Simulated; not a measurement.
# Hg2In4Nb8, a composed functional: a self-consistent calculation at fixed positions

Program: an electronic-structure code (development build), plane waves with its own PAW datasets. The cell is a known structure type with other elements put in, then strained and with its atoms displaced. It was generated, and needn't be a real material.

## Input

Lengths are in Å, energies in eV and positions fractional. Keys for the starting density, mixing and convergence are left out.

```yaml
crystal:
  lattice:
    - [0.022522, 5.216618, 5.160121]
    - [5.211182, 0.006782, 5.175861]
    - [5.222788, 5.243964, -0.004824]
  atoms:
    - { symbol: Hg, position: [0.00239, 0.993386, 0.995194] }
    - { symbol: Hg, position: [0.248721, 0.247901, 0.244674] }
    - { symbol: In, position: [0.62798, 0.621088, 0.624649] }
    - { symbol: In, position: [0.114193, 0.625607, 0.633627] }
    - { symbol: In, position: [0.636984, 0.625843, 0.115427] }
    - { symbol: In, position: [0.619983, 0.129186, 0.632157] }
    - { symbol: Nb, position: [0.365065, 0.382714, 0.419458] }
    - { symbol: Nb, position: [0.431554, 0.860765, 0.858994] }
    - { symbol: Nb, position: [0.386319, 0.390521, 0.832143] }
    - { symbol: Nb, position: [0.841311, 0.421434, 0.871454] }
    - { symbol: Nb, position: [0.843961, 0.376099, 0.38956] }
    - { symbol: Nb, position: [0.861387, 0.856881, 0.849375] }
    - { symbol: Nb, position: [0.390019, 0.830097, 0.3865] }
    - { symbol: Nb, position: [0.865277, 0.86186, 0.398083] }
kpoints:
  mp_grid: { grid: [3, 3, 3], shift: [0.0, 0.0, 0.0] }
magnetization:
  spin_polarized: false
scf:
  occupations: { method: cold, width: 0.1172 }
  lower_state_search: "off"
hamiltonian:
  pseudopotentials: { kind: paw }
  xc:
    exchange: { pbe: { weight: 1.0, kappa: 0.492, mu: 0.2197 } }
    correlation: pbe
basis:
  ecutwfc: 420
```

## Result

- Free energy: -86272.4914 eV per cell, -6162.3208 eV per atom (its zero depends on the PAW datasets)
- Energy extrapolated to zero smearing: -86272.4905 eV per cell
- Valence electrons: 196
- k-points at the start of the run: 14
- Spin: not polarised

Electrons near each atom are the smooth valence density's integral over a sphere (radii in Å: Hg 1.40, In 1.40, Nb 1.40). The spheres may overlap, only waves up to 11 Å⁻¹ are summed, and the values aren't ionic charges.

| Atom | Electrons |
|---|---|
| Hg 1 | 19.05 |
| Hg 2 | 19.11 |
| In 3 | 12.64 |
| In 4 | 12.75 |
| In 5 | 12.69 |
| In 6 | 12.74 |
| Nb 7 | 11.55 |
| Nb 8 | 11.68 |
| Nb 9 | 11.68 |
| Nb 10 | 11.70 |
| Nb 11 | 11.63 |
| Nb 12 | 11.81 |
| Nb 13 | 11.57 |
| Nb 14 | 11.55 |

Long-wave Fourier components of the smooth valence density, as its integral over the cell times exp(-iG·r), in electrons:

| h k l | d, Å | Re | Im |
|---|---|---|---|
| 0 0 1 | 6.022 | -5.12 | 8.79 |
| 1 1 1 | 6.015 | -8.33 | -5.91 |
| 0 1 0 | 6.005 | -6.13 | 6.35 |
| 1 0 0 | 5.980 | -4.58 | 6.90 |
| 1 0 1 | 5.227 | -1.64 | -0.79 |
| 0 1 1 | 5.206 | -0.08 | 0.01 |
| 1 1 0 | 5.170 | -3.14 | 0.40 |
| 1 1 2 | 3.700 | 31.7 | -1.17 |
| 0 1 -1 | 3.683 | 30.3 | 3.88 |
| 1 -1 0 | 3.676 | 31.3 | -1.36 |
| 1 2 1 | 3.672 | 31.1 | 1.72 |
| 2 1 1 | 3.668 | 31.0 | 2.01 |
| 1 0 -1 | 3.664 | 30.1 | 5.54 |
| 1 0 2 | 3.156 | 17.9 | 21.0 |

This state isn't known to be the ground state.
